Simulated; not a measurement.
# S8Bi4Au2P2, PBE: a self-consistent calculation at fixed positions

Program: an electronic-structure code (development build), plane waves with its own PAW datasets. The cell is a known structure type with other elements put in, then strained and with its atoms displaced. It was generated, and needn't be a real material.

## Input

Lengths are in Å, energies in eV and positions fractional. Keys for the starting density, mixing and convergence are left out.

```yaml
crystal:
  lattice:
    - [6.59188, -0.019454, 0.0268]
    - [-0.020086, 6.802169, -0.001644]
    - [-0.590268, -0.000407, 9.263768]
  atoms:
    - { symbol: S, position: [0.856152, 0.51193, 0.243781] }
    - { symbol: S, position: [0.077317, 0.002454, 0.768376] }
    - { symbol: S, position: [0.120117, 0.519297, 0.758838] }
    - { symbol: S, position: [0.881281, 0.992829, 0.232188] }
    - { symbol: Bi, position: [0.426046, 0.247072, 0.174658] }
    - { symbol: Bi, position: [0.57984, 0.745436, 0.819012] }
    - { symbol: S, position: [0.290087, 0.269964, 0.48206] }
    - { symbol: S, position: [0.633283, 0.743221, 0.488845] }
    - { symbol: Au, position: [0.004754, 0.486298, 0.977029] }
    - { symbol: Au, position: [0.001859, 0.017591, 0.991347] }
    - { symbol: P, position: [0.282963, 0.274508, 0.717843] }
    - { symbol: P, position: [0.707982, 0.792913, 0.26724] }
    - { symbol: Bi, position: [0.757157, 0.251541, 0.556363] }
    - { symbol: Bi, position: [0.200868, 0.74627, 0.440637] }
    - { symbol: S, position: [0.612369, 0.241258, 0.849898] }
    - { symbol: S, position: [0.42268, 0.695899, 0.142255] }
kpoints:
  mp_grid: { grid: [3, 3, 2], shift: [0.5, 0.5, 0.5] }
magnetization:
  spin_polarized: false
scf:
  occupations: { method: fermi_dirac }
  lower_state_search: "off"
hamiltonian:
  pseudopotentials: { kind: paw }
  xc: pbe
basis:
  ecutwfc: 420
```

## Result

- Free energy: -84608.9858 eV per cell, -5288.0616 eV per atom (its zero depends on the PAW datasets)
- Energy extrapolated to zero smearing: -84608.8195 eV per cell
- Valence electrons: 156
- k-points at the start of the run: 9
- Spin: not polarised

Electrons near each atom are the smooth valence density's integral over a sphere (radii in Å: S 1.32, Bi 1.40, Au 1.40, P 1.39). The spheres may overlap, only waves up to 11 Å⁻¹ are summed, and the values aren't ionic charges.

| Atom | Electrons |
|---|---|
| S 1 | 5.25 |
| S 2 | 5.42 |
| S 3 | 5.58 |
| S 4 | 5.74 |
| Bi 5 | 12.59 |
| Bi 6 | 12.56 |
| S 7 | 5.21 |
| S 8 | 5.26 |
| Au 9 | 17.80 |
| Au 10 | 17.94 |
| P 11 | 4.81 |
| P 12 | 5.54 |
| Bi 13 | 12.54 |
| Bi 14 | 12.54 |
| S 15 | 5.05 |
| S 16 | 5.14 |

Long-wave Fourier components of the smooth valence density, as its integral over the cell times exp(-iG·r), in electrons:

| h k l | d, Å | Re | Im |
|---|---|---|---|
| 0 0 1 | 9.266 | 18.2 | 2.66 |
| 0 1 0 | 6.802 | -2.43 | -2.56 |
| 1 0 0 | 6.580 | 16.0 | 1.57 |
| 1 0 -1 | 5.522 | 23.8 | -3.68 |
| 0 1 -1 | 5.484 | -0.24 | -1.40 |
| 0 1 1 | 5.482 | 2.24 | -4.89 |
| 1 0 1 | 5.220 | 16.2 | 4.64 |
| 1 -1 0 | 4.743 | -0.25 | 4.63 |
| 1 1 0 | 4.715 | 4.93 | 1.52 |
| 0 0 2 | 4.633 | 16.4 | 6.86 |
| 1 -1 -1 | 4.297 | 26.8 | 6.72 |
| 1 1 -1 | 4.277 | -23.7 | -3.62 |
| 1 -1 1 | 4.151 | 1.87 | 0.64 |
| 1 1 1 | 4.131 | -0.60 | -3.41 |

This state isn't known to be the ground state.
